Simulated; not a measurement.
# Pd2Ga, r2SCAN: a self-consistent calculation at fixed positions

Program: an electronic-structure code (development build), plane waves with its own PAW datasets. The cell is a known structure type with other elements put in, then strained and with its atoms displaced. It was generated, and needn't be a real material.

## Input

Lengths are in Å, energies in eV and positions fractional. Keys for the starting density, mixing and convergence are left out.

```yaml
crystal:
  lattice:
    - [4.22097, 0.008514, -0.057031]
    - [-2.103111, 3.755065, -0.00976]
    - [-0.037281, -0.028891, 2.814126]
  atoms:
    - { symbol: Pd, position: [0.313985, 0.656896, 0.496026] }
    - { symbol: Pd, position: [0.683559, 0.337032, 0.518371] }
    - { symbol: Ga, position: [0.018949, 0.95981, 0.988572] }
kpoints:
  mp_grid: { grid: [5, 5, 6], shift: [0.0, 0.5, 0.5] }
magnetization:
  spin_polarized: false
scf:
  occupations: { method: fermi_dirac }
  lower_state_search: "off"
hamiltonian:
  pseudopotentials: { kind: paw }
  xc: r2scan
basis:
  ecutwfc: 500
```

## Result

- Free energy: -17762.0134 eV per cell, -5920.6711 eV per atom (its zero depends on the PAW datasets)
- Energy extrapolated to zero smearing: -17761.9924 eV per cell
- Valence electrons: 49
- k-points at the start of the run: 75
- Spin: not polarised

Electrons near each atom are the smooth valence density's integral over a sphere (radii in Å: Pd 1.40, Ga 1.40). The spheres may overlap, only waves up to 11 Å⁻¹ are summed, and the values aren't ionic charges.

| Atom | Electrons |
|---|---|
| Pd 1 | 17.62 |
| Pd 2 | 17.61 |
| Ga 3 | 12.01 |

Long-wave Fourier components of the smooth valence density, as the integral over the cell of the density times exp(-iG·r), in electrons:

| h k l | d, Å | Re | Im |
|---|---|---|---|
| 0 1 0 | 3.759 | -4.77 | 2.26 |
| 1 0 0 | 3.685 | -0.76 | -1.27 |
| 1 -1 0 | 3.674 | -5.73 | -3.48 |
| 0 0 1 | 2.813 | -13.3 | 1.63 |
| 0 1 -1 | 2.274 | 15.9 | 1.91 |
| 1 0 -1 | 2.273 | 15.6 | -1.02 |
| 1 -1 -1 | 2.248 | 15.5 | -2.94 |
| 0 1 1 | 2.230 | 17.4 | 2.13 |
| 1 -1 1 | 2.219 | 17.7 | -2.80 |
| 1 0 1 | 2.201 | 13.0 | -0.56 |
| 1 1 0 | 2.158 | 23.6 | 1.41 |
| 1 -2 0 | 2.151 | 22.3 | -4.76 |
| 2 -1 0 | 2.110 | 22.1 | -3.44 |
| 0 2 0 | 1.879 | 0.06 | 3.00 |

This state isn't known to be the ground state.
